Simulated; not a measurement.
# Ag2Ga2S4, a composed functional: a self-consistent calculation at fixed positions

Program: an electronic-structure code (development build), plane waves with its own PAW datasets. The cell is a known structure type with other elements put in, at an estimated volume. It was generated, and needn't be a real material.

## Input

Lengths are in Å, energies in eV and positions fractional. Keys for the starting density, mixing and convergence are left out.

```yaml
crystal:
  lattice:
    - [0.0, 5.498351, 0.0]
    - [5.498351, 0.0, 0.0]
    - [2.749176, 2.749176, -5.541838]
  atoms:
    - { symbol: Ag, position: [0.0, 0.0, 0.0] }
    - { symbol: Ag, position: [0.75, 0.25, 0.5] }
    - { symbol: Ga, position: [0.5, 0.5, 0.0] }
    - { symbol: Ga, position: [0.25, 0.75, 0.5] }
    - { symbol: S, position: [0.375, 0.35446, 0.75] }
    - { symbol: S, position: [0.64554, 0.125, 0.25] }
    - { symbol: S, position: [0.875, 0.89554, 0.75] }
    - { symbol: S, position: [0.10446, 0.625, 0.25] }
kpoints:
  mp_grid: { grid: [2, 2, 2], shift: [0, 0, 0] }
magnetization:
  spin_polarized: false
scf:
  occupations: { method: fermi_dirac }
hamiltonian:
  pseudopotentials: { kind: paw }
  xc: { exchange: pbesol, correlation: pbesol, exx: { coeff: 0.137 } }
basis:
  ecutwfc: 420
```

## Result

The hybrid ran on the mesh above. Its free energy and density were then corrected to a 4×4×3 mesh, by adding the change that a PBEsol run showed between the two meshes.

- Free energy: -26122.5117 eV per cell, -3265.3140 eV per atom (its zero depends on the PAW datasets)
- Valence electrons: 88
- k-points at the start of the run: 4
- Spin: not polarised

Electrons near each atom are the smooth valence density's integral over a sphere (radii in Å: Ag 1.40, Ga 1.40, S 1.32). The spheres may overlap, only waves up to 11 Å⁻¹ are summed, and the values aren't ionic charges.

| Atom | Electrons |
|---|---|
| Ag 1 | 18.51 |
| Ag 2 | 18.51 |
| Ga 3 | 11.86 |
| Ga 4 | 11.86 |
| S 5 | 5.47 |
| S 6 | 5.47 |
| S 7 | 5.47 |
| S 8 | 5.47 |

Long-wave Fourier components of the smooth valence density, as its integral over the cell times exp(-iG·r), in electrons:

| h k l | d, Å | Re | Im |
|---|---|---|---|
| 0 1 1 | 4.926 | 5.94 | 5.94 |
| 1 0 1 | 4.926 | 5.94 | -5.94 |
| 0 1 0 | 4.926 | 5.94 | -5.94 |
| 1 0 0 | 4.926 | 5.94 | 5.94 |
| 1 1 2 | 3.183 | 44.8 | -11.4 |
| 1 -1 1 | 3.183 | 44.8 | 11.4 |
| 1 -1 -1 | 3.183 | 44.8 | -11.4 |
| 1 1 0 | 3.183 | 44.8 | 11.4 |
| 0 1 2 | 3.067 | 3.32 | -3.32 |
| 1 0 2 | 3.067 | 3.32 | 3.32 |
| 0 1 -1 | 3.067 | 3.32 | 3.32 |
| 1 0 -1 | 3.067 | 3.32 | -3.32 |
| 0 0 2 | 2.771 | 32.1 | 0.00 |
| 0 2 1 | 2.749 | 32.1 | 0.00 |

This state isn't known to be the ground state.
